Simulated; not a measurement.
# Si4Ce2Mn2, BLYP: a self-consistent calculation at fixed positions

Program: an electronic-structure code (development build), plane waves with its own PAW datasets. The cell is a crystal's, with a point defect. It was generated, and needn't be a real material.

## Input

Lengths are in Å, energies in eV and positions fractional. Keys for the starting density, mixing and convergence are left out.

```yaml
crystal:
  lattice:
    - [4.096835, 0.065585, -0.030606]
    - [1.908654, -8.252583, 0.011316]
    - [0.030034, 0.012257, -4.121494]
  atoms:
    - { symbol: Si, position: [0.440457, 0.075908, 0.775571] }
    - { symbol: Si, position: [0.48746, 0.923867, 0.266265] }
    - { symbol: Ce, position: [0.196744, 0.767012, 0.770092] }
    - { symbol: Ce, position: [0.927583, 0.225259, 0.225416] }
    - { symbol: Si, position: [0.294053, 0.350345, 0.773302] }
    - { symbol: Mn, position: [0.691081, 0.635368, 0.277696] }
    - { symbol: Mn, position: [0.818672, 0.494448, 0.784294] }
    - { symbol: Si, position: [0.268303, 0.505972, 0.246883] }
kpoints:
  mp_grid: { grid: [5, 2, 5], shift: [0.0, 0.0, 0.5] }
magnetization:
  spin_polarized: false
scf:
  occupations: { method: fermi_dirac }
  lower_state_search: "off"
hamiltonian:
  pseudopotentials: { kind: paw }
  xc: blyp
basis:
  ecutwfc: 420
```

## Result

- Free energy: -23560.2468 eV per cell, -2945.0308 eV per atom (its zero depends on the PAW datasets)
- Energy extrapolated to zero smearing: -23560.0447 eV per cell
- Valence electrons: 70
- k-points at the start of the run: 26
- Spin: not polarised

Electrons near each atom are the smooth valence density's integral over a sphere (radii in Å: Si 1.40, Ce 1.40, Mn 1.40). The spheres may overlap, only waves up to 11 Å⁻¹ are summed, and the values aren't ionic charges.

| Atom | Electrons |
|---|---|
| Si 1 | 3.65 |
| Si 2 | 3.58 |
| Ce 3 | 9.49 |
| Ce 4 | 9.50 |
| Si 5 | 4.13 |
| Mn 6 | 15.08 |
| Mn 7 | 15.07 |
| Si 8 | 3.83 |

Long-wave Fourier components of the smooth valence density, as the integral over the cell of the density times exp(-iG·r), in electrons:

| h k l | d, Å | Re | Im |
|---|---|---|---|
| 0 1 0 | 8.282 | -20.2 | 7.65 |
| 0 2 0 | 4.141 | 0.88 | -10.1 |
| 0 0 1 | 4.121 | 2.99 | -0.13 |
| 1 0 0 | 4.006 | 4.41 | 14.0 |
| 1 1 0 | 3.945 | -4.40 | -23.3 |
| 0 1 -1 | 3.698 | -1.12 | 1.12 |
| 0 1 1 | 3.681 | -0.93 | -5.62 |
| 1 -1 0 | 3.342 | -1.92 | -9.40 |
| 1 2 0 | 3.239 | 9.52 | 12.8 |
| 0 2 -1 | 2.930 | 13.6 | -8.12 |
| 0 2 1 | 2.913 | -11.1 | 11.6 |
| 1 0 1 | 2.895 | 8.66 | 5.30 |
| 1 1 1 | 2.868 | -3.83 | 0.81 |
| 1 0 -1 | 2.850 | -3.97 | -5.53 |

This state isn't known to be the ground state. Spin polarisation was switched off, and a magnetic state may lie much lower.
